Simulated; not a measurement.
# NiBaGeH, a composed functional: a self-consistent calculation at fixed positions

Program: an electronic-structure code (development build), plane waves with its own PAW datasets. The cell is a known structure type with other elements put in, at an estimated volume. It was generated, and needn't be a real material.

## Input

Lengths are in Å, energies in eV and positions fractional. Keys for the starting density, mixing and convergence are left out.

```yaml
crystal:
  lattice:
    - [2.144017, 3.713543, 0.0]
    - [-2.144017, 3.713543, 0.0]
    - [0.0, 0.0, 5.163025]
  atoms:
    - { symbol: Ni, position: [0.6667, 0.6666, 0.5506], spin: 2.0 }
    - { symbol: Ba, position: [0.0, 0.0, 0.0] }
    - { symbol: Ge, position: [0.3333, 0.3334, 0.4463] }
    - { symbol: H, position: [0.6667, 0.6666, 0.883] }
kpoints:
  mp_grid: { grid: [5, 5, 4], shift: [0, 0, 0] }
magnetization:
  spin_polarized: true
scf:
  occupations: { method: cold, width: 0.0127 }
hamiltonian:
  pseudopotentials: { kind: paw }
  xc: { preset: r2scan0, exx: 0.201 }
basis:
  ecutwfc: 500
```

## Result

- Free energy: -16126.8066 eV per cell, -4031.7017 eV per atom (its zero depends on the PAW datasets)
- Energy extrapolated to zero smearing: -16126.8066 eV per cell
- Valence electrons: 43
- k-points at the start of the run: 33
- Spin: collinear
- Total spin moment of the cell: about 0.0 μB

Electrons near each atom are the smooth valence density's integral over a sphere (radii in Å: Ni 1.38, Ba 1.40, Ge 1.40, H 0.66). The spheres may overlap, only waves up to 11 Å⁻¹ are summed, and the values aren't ionic charges. The spin moments are the program's own, from other spheres that don't overlap.

| Atom | Electrons | Spin moment, μB |
|---|---|---|
| Ni 1 | 17.52 | -0.76 |
| Ba 2 | 7.38 | 0.04 |
| Ge 3 | 12.89 | 0.26 |
| H 4 | 0.69 | 0.02 |

Long-wave Fourier components of the smooth valence density, as its integral over the cell times exp(-iG·r), in electrons:

| h k l | d, Å | Re | Im |
|---|---|---|---|
| 0 0 1 | 5.163 | -19.7 | 1.67 |
| 0 1 0 | 3.713 | -8.46 | 4.29 |
| 1 0 0 | 3.713 | -8.45 | 4.29 |
| 1 1 0 | 3.713 | -8.45 | -4.29 |
| 0 1 1 | 3.015 | 7.24 | -3.56 |
| 0 1 -1 | 3.015 | 21.1 | -1.99 |
| 1 0 1 | 3.015 | 7.23 | -3.56 |
| 1 0 -1 | 3.015 | 21.1 | -2.00 |
| 1 1 1 | 3.015 | 21.1 | 2.00 |
| 1 1 -1 | 3.015 | 7.23 | 3.56 |
| 0 0 2 | 2.582 | 19.5 | -1.26 |
| 1 2 0 | 2.144 | 20.5 | 0.00 |
| 1 -1 0 | 2.144 | 20.5 | 0.00 |
| 2 1 0 | 2.144 | 20.5 | 0.00 |

This state isn't known to be the ground state.
